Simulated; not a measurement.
# TaGa3, PBEsol +U with spin-orbit coupling: a self-consistent calculation at fixed positions

Program: an electronic-structure code (development build), plane waves with its own PAW datasets. The cell is strained, with displaced atoms. It was generated, and needn't be a real material.

## Input

Lengths are in Å, energies in eV and positions fractional. Keys for the starting density, mixing and convergence are left out.

```yaml
crystal:
  lattice:
    - [0.073503, 3.712301, 0.008689]
    - [3.690703, 0.073503, -0.061934]
    - [1.953797, 1.882843, -4.226308]
  atoms:
    - { symbol: Ta, position: [0.012797, 0.974842, 0.999269] }
    - { symbol: Ga, position: [0.472992, 0.468952, 0.03956] }
    - { symbol: Ga, position: [0.277177, 0.73363, 0.50802] }
    - { symbol: Ga, position: [0.80415, 0.269599, 0.474176] }
kpoints:
  mp_grid: { grid: [5, 5, 4], shift: [0.0, 0.5, 0.5] }
magnetization:
  noncollinear: true
  spin_orbit: true
scf:
  occupations: { method: fermi_dirac, width: 0.0223 }
hamiltonian:
  pseudopotentials: { kind: paw_fr }
  xc: pbesol
  hubbard:
    projectors: all-electron-ortho-atomic
    sites: [{ species: Ta, l: d, u_eff: 6.13 }]
basis:
  ecutwfc: 420
```

## Result

- Free energy: -21051.5551 eV per cell, -5262.8888 eV per atom (its zero depends on the PAW datasets)
- Energy extrapolated to zero smearing: -21051.5548 eV per cell
- Valence electrons: 52
- k-points at the start of the run: 50
- Spin: spinor wavefunctions, with every site's spin moment under 0.01 μB

Electrons near each atom are the smooth valence density's integral over a sphere (radii in Å: Ta 1.40, Ga 1.40). The spheres may overlap, only waves up to 11 Å⁻¹ are summed, and the values aren't ionic charges.

| Atom | Electrons |
|---|---|
| Ta 1 | 11.47 |
| Ga 2 | 12.62 |
| Ga 3 | 12.50 |
| Ga 4 | 12.56 |

Eigenvalues of the Hubbard occupation matrices (spin and orbital together):

- Ta 1 5d: 0.24 0.24 0.38 0.38 0.47 0.47 0.57 0.57 0.60 0.60

Long-wave Fourier components of the smooth valence density, as its integral over the cell times exp(-iG·r), in electrons:

| h k l | d, Å | Re | Im |
|---|---|---|---|
| 0 0 1 | 4.198 | -1.78 | -3.73 |
| 0 1 1 | 3.419 | -2.03 | 1.77 |
| 1 0 0 | 3.401 | -0.39 | -2.65 |
| 1 0 1 | 3.386 | -1.70 | 0.09 |
| 0 1 0 | 3.334 | -4.27 | -0.64 |
| 1 1 1 | 2.669 | -2.40 | 5.01 |
| 1 -1 0 | 2.565 | -2.61 | 2.55 |
| 1 1 2 | 2.273 | 27.0 | -2.98 |
| 0 1 2 | 2.267 | -1.51 | 3.14 |
| 1 0 -1 | 2.240 | -5.45 | -2.55 |
| 1 1 0 | 2.232 | 25.5 | -0.86 |
| 1 0 2 | 2.228 | -4.90 | 2.37 |
| 1 -1 -1 | 2.216 | 25.6 | -3.78 |
| 0 1 -1 | 2.193 | 0.46 | -2.79 |

This state isn't known to be the ground state.
